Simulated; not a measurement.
# Sb4Te4S2, PBE: a self-consistent calculation at fixed positions

Program: an electronic-structure code (development build), plane waves with its own PAW datasets. The cell is a slab in vacuum. It was generated, and needn't be a real material.

## Input

Lengths are in Å, energies in eV and positions fractional. Keys for the starting density, mixing and convergence are left out.

```yaml
crystal:
  lattice:
    - [4.346178, 0.0, 0.0]
    - [0.136758, 10.397369, 0.0]
    - [0.0, 0.0, 23.45193441]
  atoms:
    - { symbol: Sb, position: [0.590409, 0.207553, 0.40098618] }
    - { symbol: Sb, position: [0.08098, 0.292714, 0.54813381] }
    - { symbol: Sb, position: [0.083962, 0.907379, 0.48109003] }
    - { symbol: Sb, position: [0.587376, 0.995329, 0.62882581] }
    - { symbol: Te, position: [0.039891, 0.408968, 0.4316224] }
    - { symbol: Te, position: [0.575834, 0.504913, 0.57647965] }
    - { symbol: Te, position: [0.561803, 0.705386, 0.44905908] }
    - { symbol: Te, position: [0.102495, 0.771343, 0.60007416] }
    - { symbol: S, position: [0.077274, 0.007756, 0.37117419] }
    - { symbol: S, position: [0.574853, 0.108357, 0.51792357] }
kpoints:
  mp_grid: { grid: [4, 2, 1], shift: [0.5, 0.5, 0.0] }
magnetization:
  spin_polarized: false
scf:
  occupations: { method: fermi_dirac }
hamiltonian:
  pseudopotentials: { kind: paw }
  xc: pbe
basis:
  ecutwfc: 420
```

## Result

- Free energy: -55659.8456 eV per cell, -5565.9846 eV per atom (its zero depends on the PAW datasets)
- Energy extrapolated to zero smearing: -55659.7140 eV per cell
- Valence electrons: 136
- k-points at the start of the run: 4
- Spin: not polarised

Electrons near each atom are the smooth valence density's integral over a sphere (radii in Å: Sb 1.40, Te 1.40, S 1.32). The spheres may overlap, only waves up to 11 Å⁻¹ are summed, and the values aren't ionic charges.

| Atom | Electrons |
|---|---|
| Sb 1 | 12.77 |
| Sb 2 | 12.80 |
| Sb 3 | 12.80 |
| Sb 4 | 12.79 |
| Te 5 | 13.99 |
| Te 6 | 13.93 |
| Te 7 | 13.91 |
| Te 8 | 13.88 |
| S 9 | 5.01 |
| S 10 | 5.10 |

Long-wave Fourier components of the smooth valence density, as its integral over the cell times exp(-iG·r), in electrons:

| h k l | d, Å | Re | Im |
|---|---|---|---|
| 0 0 1 | 23.452 | -117 | 6.12 |
| 0 0 2 | 11.726 | 70.6 | -7.44 |
| 0 1 0 | 10.397 | 5.85 | -0.94 |
| 0 1 1 | 9.505 | -12.5 | 3.41 |
| 0 1 -1 | 9.505 | 9.10 | -1.84 |
| 0 0 3 | 7.817 | -17.6 | 2.50 |
| 0 1 2 | 7.780 | 8.10 | -2.77 |
| 0 1 -2 | 7.780 | -21.4 | 2.27 |
| 0 1 3 | 6.248 | 1.96 | -1.69 |
| 0 1 -3 | 6.248 | 19.5 | 0.07 |
| 0 0 4 | 5.863 | -21.1 | 5.98 |
| 0 2 0 | 5.199 | -3.53 | 14.6 |
| 0 1 4 | 5.107 | -9.66 | 7.92 |
| 0 1 -4 | 5.107 | 0.66 | -3.15 |

This state isn't known to be the ground state.
